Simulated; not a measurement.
# Sm6In2, PBE: a self-consistent calculation at fixed positions

Program: an electronic-structure code (development build), plane waves with its own PAW datasets. The cell is strained, with displaced atoms. It was generated, and needn't be a real material.

## Input

Lengths are in Å, energies in eV and positions fractional. Keys for the starting density, mixing and convergence are left out.

```yaml
crystal:
  lattice:
    - [9.791801, -0.388228, -0.258069]
    - [-0.194114, 4.694215, -0.116001]
    - [-0.129035, -0.116001, 4.911188]
  atoms:
    - { symbol: Sm, position: [0.000485, 0.512271, 0.485607], spin: 2.24 }
    - { symbol: Sm, position: [0.502324, 0.493528, 0.47637], spin: 2.24 }
    - { symbol: Sm, position: [0.246903, 0.978431, 0.462618], spin: 2.24 }
    - { symbol: Sm, position: [0.75106, 0.99806, 0.48969], spin: 2.24 }
    - { symbol: Sm, position: [0.255856, 0.536224, 0.969751], spin: 2.24 }
    - { symbol: Sm, position: [0.76841, 0.469616, 0.946624], spin: 2.24 }
    - { symbol: In, position: [0.008052, 0.012686, 0.989035], spin: 2.24 }
    - { symbol: In, position: [0.468302, 0.011238, 0.995041], spin: 2.24 }
kpoints:
  mp_grid: { grid: [2, 4, 4], shift: [0.0, 0.0, 0.5] }
magnetization:
  spin_polarized: true
scf:
  occupations: { method: fermi_dirac }
  lower_state_search: "off"
hamiltonian:
  pseudopotentials: { kind: paw }
  xc: pbe
basis:
  ecutwfc: 420
```

## Result

- Free energy: -60664.3636 eV per cell, -7583.0455 eV per atom (its zero depends on the PAW datasets)
- Valence electrons: 122
- Spin: collinear
- Total spin moment of the cell: about 37.5 μB

Electrons near each atom are the smooth valence density's integral over a sphere (radii in Å: Sm 1.40, In 1.40). The spheres may overlap, only waves up to 11 Å⁻¹ are summed, and the values aren't ionic charges. The spin moments are the program's own, from other spheres that don't overlap.

| Atom | Electrons | Spin moment, μB |
|---|---|---|
| Sm 1 | 13.89 | 5.84 |
| Sm 2 | 13.85 | 5.84 |
| Sm 3 | 13.91 | 5.81 |
| Sm 4 | 13.89 | 5.86 |
| Sm 5 | 13.91 | 5.71 |
| Sm 6 | 13.88 | 5.84 |
| In 7 | 11.58 | -0.04 |
| In 8 | 11.60 | -0.02 |

Long-wave Fourier components of the smooth valence density, as its integral over the cell times exp(-iG·r), in electrons:

| h k l | d, Å | Re | Im |
|---|---|---|---|
| 1 0 0 | 9.756 | 1.80 | -2.97 |
| 0 0 1 | 4.901 | -4.16 | 0.82 |
| 2 0 0 | 4.878 | -4.26 | 5.99 |
| 0 1 0 | 4.678 | -3.21 | 1.12 |
| 1 0 -1 | 4.481 | 4.15 | -4.82 |
| 1 -1 0 | 4.362 | -6.50 | -3.44 |
| 1 0 1 | 4.285 | -2.80 | -2.03 |
| 1 1 0 | 4.088 | 5.48 | -1.53 |
| 2 0 -1 | 3.558 | -1.54 | 9.70 |
| 2 -1 0 | 3.526 | -4.58 | 2.37 |
| 0 1 -1 | 3.475 | -2.02 | 2.10 |
| 2 0 1 | 3.365 | -3.51 | 2.22 |
| 0 1 1 | 3.300 | -0.74 | -7.07 |
| 1 -1 1 | 3.296 | -3.70 | -1.67 |

This state isn't known to be the ground state. An open f shell has many self-consistent states, and a run often ends in a higher one.
